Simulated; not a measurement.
# As2Li2Cd2, a composed functional: a self-consistent calculation at fixed positions

Program: an electronic-structure code (development build), plane waves with its own PAW datasets. The cell is a known structure type with other elements put in, at an estimated volume. It was generated, and needn't be a real material.

## Input

Lengths are in Å, energies in eV and positions fractional. Keys for the starting density, mixing and convergence are left out.

```yaml
crystal:
  lattice:
    - [4.216085, 0.0, 0.0]
    - [0.0, 4.216085, 0.0]
    - [0.0, 0.0, 6.993821]
  atoms:
    - { symbol: As, position: [0.0, 0.5, 0.7783] }
    - { symbol: As, position: [0.5, 0.0, 0.2217] }
    - { symbol: Li, position: [0.0, 0.5, 0.353] }
    - { symbol: Li, position: [0.5, 0.0, 0.647] }
    - { symbol: Cd, position: [0.0, 0.0, 0.0] }
    - { symbol: Cd, position: [0.5, 0.5, 0.0] }
kpoints:
  mp_grid: { grid: [3, 3, 2], shift: [0, 0, 0] }
magnetization:
  spin_polarized: false
scf:
  occupations: { method: fermi_dirac }
hamiltonian:
  pseudopotentials: { kind: paw }
  xc: { exchange: pbe, correlation: pbe, exx: { coeff: 0.17 } }
basis:
  ecutwfc: 420
```

## Result

The hybrid ran on the mesh above. Its free energy and density were then corrected to a 4×4×3 mesh, by adding the change that a PBE run showed between the two meshes.

- Free energy: -26638.0400 eV per cell, -4439.6733 eV per atom (its zero depends on the PAW datasets)
- Valence electrons: 76
- k-points at the start of the run: 6
- Spin: not polarised

Electrons near each atom are the smooth valence density's integral over a sphere (radii in Å: As 1.40, Li 1.40, Cd 1.40). The spheres may overlap, only waves up to 11 Å⁻¹ are summed, and the values aren't ionic charges.

| Atom | Electrons |
|---|---|
| As 1 | 14.22 |
| As 2 | 14.22 |
| Li 3 | 2.36 |
| Li 4 | 2.36 |
| Cd 5 | 19.01 |
| Cd 6 | 19.01 |

Long-wave Fourier components of the smooth valence density, as the integral over the cell of the density times exp(-iG·r), in electrons:

| h k l | d, Å | Re | Im |
|---|---|---|---|
| 0 0 1 | 6.994 | 38.5 | 0.00 |
| 0 1 1 | 3.611 | 0.00 | -19.1 |
| 0 1 -1 | 3.611 | 0.00 | 19.1 |
| 1 0 1 | 3.611 | 0.00 | 19.1 |
| 1 0 -1 | 3.611 | 0.00 | -19.1 |
| 0 0 2 | 3.497 | 7.58 | 0.00 |
| 1 1 0 | 2.981 | 3.18 | 0.00 |
| 1 -1 0 | 2.981 | 3.18 | 0.00 |
| 1 1 1 | 2.743 | 24.0 | 0.00 |
| 1 1 -1 | 2.743 | 24.0 | 0.00 |
| 1 -1 1 | 2.743 | 24.0 | 0.00 |
| 1 -1 -1 | 2.743 | 24.0 | 0.00 |
| 0 1 2 | 2.692 | 0.00 | -9.74 |
| 0 1 -2 | 2.692 | 0.00 | 9.74 |

This state isn't known to be the ground state.
